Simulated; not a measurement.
# F24Ta4Ag4, r2SCAN: a self-consistent calculation at fixed positions

Program: an electronic-structure code (development build), plane waves with its own PAW datasets. The cell is disordered. It was generated, and needn't be a real material.

## Input

Lengths are in Å, energies in eV and positions fractional. Keys for the starting density, mixing and convergence are left out.

```yaml
crystal:
  lattice:
    - [7.902704, -0.021179, 0.003614]
    - [1.765574, 7.647993, 0.652384]
    - [1.435047, -1.198987, 8.054944]
  atoms:
    - { symbol: F, position: [0.478048, 0.906549, 0.456937] }
    - { symbol: F, position: [0.493484, 0.590463, 0.465485] }
    - { symbol: F, position: [0.90669, 0.279881, 0.542375] }
    - { symbol: F, position: [0.751925, 0.546706, 0.386669] }
    - { symbol: F, position: [0.379087, 0.752818, 0.295346] }
    - { symbol: F, position: [0.718862, 0.166389, 0.189428] }
    - { symbol: F, position: [0.870023, 0.328382, 0.121598] }
    - { symbol: F, position: [0.256376, 0.855508, 0.501725] }
    - { symbol: F, position: [0.586275, 0.562023, 0.23096] }
    - { symbol: F, position: [0.816424, 0.057216, 0.404178] }
    - { symbol: F, position: [0.959381, 0.138624, 0.950281] }
    - { symbol: F, position: [0.755336, 0.661293, 0.598499] }
    - { symbol: F, position: [0.275354, 0.070564, 0.388269] }
    - { symbol: F, position: [0.699285, 0.897968, 0.529493] }
    - { symbol: F, position: [0.410863, 0.759557, 0.650154] }
    - { symbol: F, position: [0.907871, 0.907936, 0.958037] }
    - { symbol: F, position: [0.473652, 0.19341, 0.159629] }
    - { symbol: F, position: [0.736056, 0.249983, 0.79724] }
    - { symbol: F, position: [0.669683, 0.464505, 0.689501] }
    - { symbol: F, position: [0.254474, 0.551327, 0.471584] }
    - { symbol: F, position: [0.419017, 0.960093, 0.186446] }
    - { symbol: F, position: [0.384357, 0.257243, 0.871404] }
    - { symbol: F, position: [0.078593, 0.740355, 0.410006] }
    - { symbol: F, position: [0.119287, 0.29637, 0.626936] }
    - { symbol: Ta, position: [0.353095, 0.580526, 0.009406] }
    - { symbol: Ta, position: [0.941447, 0.55305, 0.872852] }
    - { symbol: Ta, position: [0.569927, 0.918442, 0.862933] }
    - { symbol: Ta, position: [0.484451, 0.249073, 0.533516] }
    - { symbol: Ag, position: [0.112046, 0.36648, 0.290432] }
    - { symbol: Ag, position: [0.093563, 0.970714, 0.182752] }
    - { symbol: Ag, position: [0.738647, 0.82203, 0.218283] }
    - { symbol: Ag, position: [0.958753, 0.973391, 0.657396] }
kpoints:
  mp_grid: { grid: [3, 3, 3], shift: [0.5, 0.0, 0.5] }
magnetization:
  spin_polarized: false
scf:
  occupations: { method: fermi_dirac }
  lower_state_search: "off"
hamiltonian:
  pseudopotentials: { kind: paw }
  xc: r2scan
basis:
  ecutwfc: 500
```

## Result

- Free energy: -89549.5646 eV per cell, -2798.4239 eV per atom (its zero depends on the PAW datasets)
- Energy extrapolated to zero smearing: -89548.9973 eV per cell
- Valence electrons: 296
- k-points at the start of the run: 14
- Spin: not polarised

Electrons near each atom are the smooth valence density's integral over a sphere (radii in Å: F 0.96, Ta 1.40, Ag 1.40). The spheres may overlap, only waves up to 11 Å⁻¹ are summed, and the values aren't ionic charges.

| Atom | Electrons |
|---|---|
| F 1 | 6.52 |
| F 2 | 6.47 |
| F 3 | 6.54 |
| F 4 | 6.48 |
| F 5 | 6.51 |
| F 6 | 6.49 |
| F 7 | 6.49 |
| F 8 | 6.49 |
| F 9 | 6.52 |
| F 10 | 6.58 |
| F 11 | 6.53 |
| F 12 | 6.48 |
| F 13 | 6.58 |
| F 14 | 6.55 |
| F 15 | 6.52 |
| F 16 | 6.57 |
| F 17 | 6.52 |
| F 18 | 6.53 |
| F 19 | 6.50 |
| F 20 | 6.52 |
| F 21 | 6.55 |
| F 22 | 6.59 |
| F 23 | 6.54 |
| F 24 | 6.53 |
| Ta 25 | 10.28 |
| Ta 26 | 10.23 |
| Ta 27 | 10.25 |
| Ta 28 | 10.07 |
| Ag 29 | 17.62 |
| Ag 30 | 17.65 |
| Ag 31 | 17.67 |
| Ag 32 | 17.63 |

Long-wave Fourier components of the smooth valence density, as the integral over the cell of the density times exp(-iG·r), in electrons:

| h k l | d, Å | Re | Im |
|---|---|---|---|
| 0 0 1 | 8.127 | -33.8 | -35.6 |
| 0 1 0 | 7.665 | 28.4 | 10.2 |
| 1 0 0 | 7.575 | 6.68 | 16.4 |
| 1 1 0 | 6.136 | 7.25 | -11.8 |
| 1 0 1 | 6.131 | -9.82 | 9.95 |
| 0 1 -1 | 5.758 | -5.50 | -2.47 |
| 0 1 1 | 5.410 | 12.2 | -18.4 |
| 1 1 1 | 5.148 | -11.0 | 23.2 |
| 1 0 -1 | 5.094 | 23.5 | 5.10 |
| 1 -1 0 | 4.861 | 16.6 | 25.4 |
| 1 1 -1 | 4.679 | 10.0 | 0.82 |
| 1 -1 1 | 4.495 | 4.82 | -4.37 |
| 0 0 2 | 4.063 | -9.57 | -9.60 |
| 1 -1 -1 | 3.909 | -7.39 | -2.56 |

This state isn't known to be the ground state.
